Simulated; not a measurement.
# Cu2Sc2O4, LDA: a self-consistent calculation at fixed positions

Program: an electronic-structure code (development build), plane waves with its own PAW datasets. The cell is strained, with displaced atoms. It was generated, and needn't be a real material.

## Input

Lengths are in Å, energies in eV and positions fractional. Keys for the starting density, mixing and convergence are left out.

```yaml
crystal:
  lattice:
    - [1.581317, 2.739806, -0.016886]
    - [-1.574369, 2.735794, -0.000274]
    - [-0.058696, -0.035006, 11.170174]
  atoms:
    - { symbol: Cu, position: [0.345424, 0.322557, 0.246538], spin: 1, spin_axis: [0.49861, -0.1237, 0.85796] }
    - { symbol: Cu, position: [0.660845, 0.671909, 0.746325], spin: 1, spin_axis: [-0.8068, 0.26238, -0.52937] }
    - { symbol: Sc, position: [0.986278, 0.011047, 0.003329] }
    - { symbol: Sc, position: [0.011465, 0.993746, 0.505704] }
    - { symbol: O, position: [0.323015, 0.335004, 0.093356] }
    - { symbol: O, position: [0.658197, 0.672678, 0.588224] }
    - { symbol: O, position: [0.336087, 0.328473, 0.407103] }
    - { symbol: O, position: [0.650088, 0.682373, 0.912502] }
kpoints:
  mp_grid: { grid: [7, 7, 2], shift: [0.0, 0.0, 0.5] }
magnetization:
  noncollinear: true
  spin_orbit: false
scf:
  occupations: { method: gaussian, width: 0.0244 }
hamiltonian:
  pseudopotentials: { kind: paw }
  xc: lda
basis:
  ecutwfc: 420
```

## Result

- Free energy: -19519.7595 eV per cell, -2439.9699 eV per atom (its zero depends on the PAW datasets)
- Energy extrapolated to zero smearing: -19519.7595 eV per cell
- Valence electrons: 84
- k-points at the start of the run: 49
- Spin: spinor wavefunctions, with every site's spin moment under 0.01 μB

Electrons near each atom are the smooth valence density's integral over a sphere (radii in Å: Cu 1.40, Sc 1.40, O 0.95). The spheres may overlap, only waves up to 11 Å⁻¹ are summed, and the values aren't ionic charges.

| Atom | Electrons |
|---|---|
| Cu 1 | 19.46 |
| Cu 2 | 19.15 |
| Sc 3 | 10.25 |
| Sc 4 | 10.28 |
| O 5 | 5.82 |
| O 6 | 5.82 |
| O 7 | 5.74 |
| O 8 | 5.74 |

Long-wave Fourier components of the smooth valence density, as its integral over the cell times exp(-iG·r), in electrons:

| h k l | d, Å | Re | Im |
|---|---|---|---|
| 0 0 1 | 11.169 | -0.01 | -0.20 |
| 0 0 2 | 5.585 | -7.40 | -2.57 |
| 0 0 3 | 3.723 | 0.12 | 0.46 |
| 0 0 4 | 2.792 | 29.0 | 1.28 |
| 1 1 0 | 2.738 | -10.7 | -0.26 |
| 1 0 0 | 2.737 | -12.4 | -0.06 |
| 0 1 0 | 2.731 | -8.90 | -0.16 |
| 1 0 -1 | 2.666 | 30.5 | -0.11 |
| 1 1 -1 | 2.663 | -31.5 | 0.45 |
| 0 1 1 | 2.657 | -32.1 | -1.01 |
| 1 1 1 | 2.655 | 31.2 | 1.07 |
| 1 0 1 | 2.651 | -30.2 | 0.40 |
| 0 1 -1 | 2.649 | 32.2 | -0.99 |
| 1 0 -2 | 2.470 | 21.4 | 0.33 |

This state isn't known to be the ground state.
